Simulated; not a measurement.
# Co3Tm2, r2SCAN: a self-consistent calculation at fixed positions

Program: an electronic-structure code (development build), plane waves with its own PAW datasets. The cell is a known structure type with other elements put in, at an estimated volume. It was generated, and needn't be a real material.

## Input

Lengths are in Å, energies in eV and positions fractional. Keys for the starting density, mixing and convergence are left out.

```yaml
crystal:
  lattice:
    - [2.1245137, 3.67976208, 0.0]
    - [-2.1245137, 3.67976208, 0.0]
    - [0.0, 0.0, 6.71686493]
  atoms:
    - { symbol: Co, position: [0.0, 0.0, 0.0], spin: 3.0 }
    - { symbol: Tm, position: [0.3333, 0.3334, 0.235], spin: 2.0 }
    - { symbol: Tm, position: [0.6667, 0.6666, 0.765], spin: 2.0 }
    - { symbol: Co, position: [0.3333, 0.3334, 0.63], spin: 3.0 }
    - { symbol: Co, position: [0.6667, 0.6666, 0.37], spin: 3.0 }
kpoints:
  mp_grid: { grid: [5, 5, 3], shift: [0.0, 0.0, 0.5] }
magnetization:
  spin_polarized: true
scf:
  occupations: { method: fermi_dirac }
hamiltonian:
  pseudopotentials: { kind: paw }
  xc: r2scan
basis:
  ecutwfc: 500
```

## Result

- Free energy: -41236.1886 eV per cell, -8247.2377 eV per atom (its zero depends on the PAW datasets)
- Energy extrapolated to zero smearing: -41236.0942 eV per cell
- Valence electrons: 97
- k-points at the start of the run: 38 (the crystal's symmetry wasn't imposed)
- Spin: collinear
- Total spin moment of the cell: about 7.3 μB

Electrons near each atom are the smooth valence density's integral over a sphere (radii in Å: Co 1.39, Tm 1.40). The spheres may overlap, only waves up to 11 Å⁻¹ are summed, and the values aren't ionic charges. The spin moments are the program's own, from other spheres that don't overlap.

| Atom | Electrons | Spin moment, μB |
|---|---|---|
| Co 1 | 16.20 | 1.80 |
| Tm 2 | 20.96 | 1.63 |
| Tm 3 | 20.96 | 1.63 |
| Co 4 | 16.50 | 1.47 |
| Co 5 | 16.50 | 1.47 |

Long-wave Fourier components of the smooth valence density, as its integral over the cell times exp(-iG·r), in electrons:

| h k l | d, Å | Re | Im |
|---|---|---|---|
| 0 0 1 | 6.717 | -2.03 | 0.00 |
| 1 0 0 | 3.680 | -17.4 | 0.00 |
| 0 1 0 | 3.680 | -17.4 | 0.00 |
| 1 1 0 | 3.680 | -17.4 | 0.00 |
| 0 0 2 | 3.358 | -21.0 | 0.00 |
| 1 0 1 | 3.227 | 8.82 | 0.00 |
| 1 0 -1 | 3.227 | 32.0 | 0.00 |
| 0 1 1 | 3.227 | 8.83 | 0.00 |
| 0 1 -1 | 3.227 | 32.0 | 0.00 |
| 1 1 1 | 3.227 | 32.0 | 0.00 |
| 1 1 -1 | 3.227 | 8.82 | 0.00 |
| 0 1 2 | 2.481 | 1.66 | 0.00 |
| 0 1 -2 | 2.481 | 49.5 | 0.00 |
| 1 0 2 | 2.481 | 1.66 | 0.00 |

This state isn't known to be the ground state. An open f shell has many self-consistent states, and a run often ends in a higher one.
